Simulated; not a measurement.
# CsAlV2O8, PBE +U: a self-consistent calculation at fixed positions

Program: an electronic-structure code (development build), plane waves with its own PAW datasets. The cell is a known structure type with other elements put in, then strained and with its atoms displaced. It was generated, and needn't be a real material.

## Input

Lengths are in Å, energies in eV and positions fractional. Keys for the starting density, mixing and convergence are left out.

```yaml
crystal:
  lattice:
    - [5.747374, 0.06181, 0.021291]
    - [-2.820158, 4.863658, -0.025122]
    - [0.030827, -0.024202, 8.15852]
  atoms:
    - { symbol: Cs, position: [0.998109, 0.99709, 0.993139], spin: 0.0 }
    - { symbol: Al, position: [0.003579, 0.004054, 0.502354], spin: 0.0 }
    - { symbol: V, position: [0.329358, 0.663903, 0.708622], spin: 2.0 }
    - { symbol: V, position: [0.659595, 0.337817, 0.291676], spin: -2.0 }
    - { symbol: O, position: [0.338264, 0.671405, 0.916443], spin: 0.0 }
    - { symbol: O, position: [0.670171, 0.332217, 0.082635], spin: 0.0 }
    - { symbol: O, position: [0.154128, 0.313099, 0.636222], spin: 0.0 }
    - { symbol: O, position: [0.680952, 0.842341, 0.63743], spin: 0.0 }
    - { symbol: O, position: [0.161994, 0.837301, 0.638991], spin: 0.0 }
    - { symbol: O, position: [0.313998, 0.15242, 0.361378], spin: 0.0 }
    - { symbol: O, position: [0.841096, 0.684857, 0.360241], spin: 0.0 }
    - { symbol: O, position: [0.844122, 0.162092, 0.361725], spin: 0.0 }
kpoints:
  mp_grid: { grid: [4, 4, 3], shift: [0.0, 0.5, 0.0] }
magnetization:
  spin_polarized: true
scf:
  occupations: { method: fermi_dirac, width: 0.0112 }
hamiltonian:
  pseudopotentials: { kind: paw }
  xc: pbe
  hubbard:
    projectors: all-electron-ortho-atomic
    sites: [{ species: V, l: d, u_eff: 3.16 }]
basis:
  ecutwfc: 420
```

## Result

- Free energy: -16570.9983 eV per cell, -1380.9165 eV per atom (its zero depends on the PAW datasets)
- Energy extrapolated to zero smearing: -16570.9968 eV per cell
- Valence electrons: 86
- k-points at the start of the run: 24
- Spin: collinear
- Total spin moment of the cell: about 2.0 μB

Electrons near each atom are the smooth valence density's integral over a sphere (radii in Å: Cs 1.40, Al 1.40, V 1.40, O 0.95). The spheres may overlap, only waves up to 11 Å⁻¹ are summed, and the values aren't ionic charges. The spin moments are the program's own, from other spheres that don't overlap.

| Atom | Electrons | Spin moment, μB |
|---|---|---|
| Cs 1 | 6.69 | 0.00 |
| Al 2 | 3.37 | 0.00 |
| V 3 | 13.87 | -0.15 |
| V 4 | 13.74 | -0.17 |
| O 5 | 5.58 | 0.17 |
| O 6 | 5.57 | 0.20 |
| O 7 | 5.65 | 0.25 |
| O 8 | 5.58 | 0.35 |
| O 9 | 5.64 | 0.22 |
| O 10 | 5.61 | 0.27 |
| O 11 | 5.63 | 0.25 |
| O 12 | 5.57 | 0.39 |

Long-wave Fourier components of the smooth valence density, as its integral over the cell times exp(-iG·r), in electrons:

| h k l | d, Å | Re | Im |
|---|---|---|---|
| 0 0 1 | 8.158 | -13.3 | 0.30 |
| 1 0 0 | 5.003 | -1.37 | -0.32 |
| 1 -1 0 | 4.909 | -1.29 | -0.20 |
| 0 1 0 | 4.894 | -1.45 | 0.28 |
| 1 0 1 | 4.272 | 24.3 | 0.90 |
| 1 0 -1 | 4.258 | -29.7 | -0.10 |
| 1 -1 1 | 4.224 | -30.1 | -0.72 |
| 0 1 -1 | 4.208 | 24.2 | -0.12 |
| 1 -1 -1 | 4.189 | 24.6 | 0.58 |
| 0 1 1 | 4.185 | -29.2 | 0.49 |
| 0 0 2 | 4.079 | -10.9 | 0.38 |
| 1 0 2 | 3.167 | 0.57 | 0.28 |
| 1 0 -2 | 3.156 | 14.9 | 0.41 |
| 1 -1 2 | 3.152 | 14.9 | 1.37 |

This state isn't known to be the ground state.
